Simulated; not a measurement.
# SnLi2Cu, r2SCAN: a self-consistent calculation at fixed positions

Program: an electronic-structure code (development build), plane waves with its own PAW datasets. The cell is a known structure type with other elements put in, then strained and with its atoms displaced. It was generated, and needn't be a real material.

## Input

Lengths are in Å, energies in eV and positions fractional. Keys for the starting density, mixing and convergence are left out.

```yaml
crystal:
  lattice:
    - [0.008489, 3.164717, 3.083025]
    - [3.074665, 0.028431, 3.063082]
    - [3.061931, 3.132041, 0.041165]
  atoms:
    - { symbol: Sn, position: [0.021036, 0.032416, 0.964358] }
    - { symbol: Li, position: [0.221818, 0.259175, 0.28067] }
    - { symbol: Li, position: [0.422744, 0.515273, 0.515895] }
    - { symbol: Cu, position: [0.737885, 0.762615, 0.763726] }
kpoints:
  mp_grid: { grid: [5, 5, 5], shift: [0.0, 0.0, 0.5] }
magnetization:
  spin_polarized: false
scf:
  occupations: { method: fermi_dirac, width: 0.0239 }
  lower_state_search: "off"
hamiltonian:
  pseudopotentials: { kind: paw }
  xc: r2scan
basis:
  ecutwfc: 500
```

## Result

- Free energy: -13081.1509 eV per cell, -3270.2877 eV per atom (its zero depends on the PAW datasets)
- Energy extrapolated to zero smearing: -13081.1504 eV per cell
- Valence electrons: 39
- k-points at the start of the run: 63
- Spin: not polarised

Electrons near each atom are the smooth valence density's integral over a sphere (radii in Å: Sn 1.40, Li 1.40, Cu 1.40). The spheres may overlap, only waves up to 11 Å⁻¹ are summed, and the values aren't ionic charges.

| Atom | Electrons |
|---|---|
| Sn 1 | 12.46 |
| Li 2 | 3.00 |
| Li 3 | 2.91 |
| Cu 4 | 18.63 |

Long-wave Fourier components of the smooth valence density, as the integral over the cell of the density times exp(-iG·r), in electrons:

| h k l | d, Å | Re | Im |
|---|---|---|---|
| 1 1 1 | 3.590 | 6.13 | -15.2 |
| 1 0 0 | 3.576 | 6.68 | 11.4 |
| 0 1 0 | 3.546 | 8.22 | 11.8 |
| 0 0 1 | 3.526 | 7.98 | 15.8 |
| 1 0 1 | 3.134 | -6.57 | 1.71 |
| 0 1 1 | 3.064 | -6.18 | 2.71 |
| 1 1 0 | 3.052 | -7.01 | -2.20 |
| 2 1 1 | 2.208 | 20.6 | -0.33 |
| 1 -1 0 | 2.192 | 20.6 | 3.50 |
| 1 1 2 | 2.189 | 20.7 | -1.58 |
| 1 2 1 | 2.170 | 20.4 | -3.71 |
| 0 1 -1 | 2.165 | 20.3 | -2.08 |
| 1 0 -1 | 2.155 | 19.9 | 1.35 |
| 2 1 2 | 1.892 | 4.62 | 8.36 |

This state isn't known to be the ground state.
